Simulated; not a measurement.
# Se4Nb2Na2, PBE with spin-orbit coupling: a self-consistent calculation at fixed positions

Program: an electronic-structure code (development build), plane waves with its own PAW datasets. The cell is a known structure type with other elements put in, at an estimated volume. It was generated, and needn't be a real material.

## Input

Lengths are in Å, energies in eV and positions fractional. Keys for the starting density, mixing and convergence are left out.

```yaml
crystal:
  lattice:
    - [1.729002, 2.994719, 0.0]
    - [-1.729002, 2.994719, 0.0]
    - [0.0, 0.0, 14.916884]
  atoms:
    - { symbol: Se, position: [0.3333, 0.3334, 0.142] }
    - { symbol: Se, position: [0.6666, 0.6667, 0.642] }
    - { symbol: Se, position: [0.3333, 0.3334, 0.358] }
    - { symbol: Se, position: [0.6667, 0.6667, 0.858] }
    - { symbol: Nb, position: [0.0, 0.0, 0.25] }
    - { symbol: Nb, position: [0.0, 0.0, 0.75] }
    - { symbol: Na, position: [0.0, 0.0, 0.0] }
    - { symbol: Na, position: [0.0, 0.0, 0.5] }
kpoints:
  mp_grid: { grid: [6, 6, 2], shift: [0.0, 0.0, 0.0] }
magnetization:
  noncollinear: true
  spin_orbit: true
scf:
  occupations: { method: fermi_dirac, width: 0.0499 }
hamiltonian:
  pseudopotentials: { kind: paw_fr }
  xc: pbe
basis:
  ecutwfc: 420
```

## Result

- Free energy: -33964.2731 eV per cell, -4245.5341 eV per atom (its zero depends on the PAW datasets)
- Energy extrapolated to zero smearing: -33964.2729 eV per cell
- Valence electrons: 108
- k-points at the start of the run: 26
- Spin: spinor wavefunctions, with every site's spin moment under 0.01 μB

Electrons near each atom are the smooth valence density's integral over a sphere (radii in Å: Se 1.40, Nb 1.40, Na 1.40). The spheres may overlap, only waves up to 11 Å⁻¹ are summed, and the values aren't ionic charges.

| Atom | Electrons |
|---|---|
| Se 1 | 15.27 |
| Se 2 | 15.27 |
| Se 3 | 15.27 |
| Se 4 | 15.27 |
| Nb 5 | 11.57 |
| Nb 6 | 11.57 |
| Na 7 | 8.31 |
| Na 8 | 8.31 |

Long-wave Fourier components of the smooth valence density, as its integral over the cell times exp(-iG·r), in electrons:

| h k l | d, Å | Re | Im |
|---|---|---|---|
| 0 0 2 | 7.458 | -19.0 | 0.00 |
| 0 0 4 | 3.729 | -14.0 | 0.00 |
| 0 1 0 | 2.995 | 5.05 | 0.01 |
| 1 0 0 | 2.995 | 5.06 | 0.00 |
| 1 1 0 | 2.995 | 5.06 | 0.00 |
| 0 1 1 | 2.936 | -29.0 | 0.01 |
| 0 1 -1 | 2.936 | 29.0 | -0.01 |
| 1 1 1 | 2.936 | 29.0 | 0.00 |
| 1 1 -1 | 2.936 | -29.0 | 0.01 |
| 1 0 1 | 2.936 | -29.0 | 0.00 |
| 1 0 -1 | 2.936 | 29.0 | 0.01 |
| 0 1 2 | 2.779 | 4.89 | 0.00 |
| 0 1 -2 | 2.779 | 4.89 | 0.00 |
| 1 1 2 | 2.779 | 4.88 | -0.01 |

This state isn't known to be the ground state.
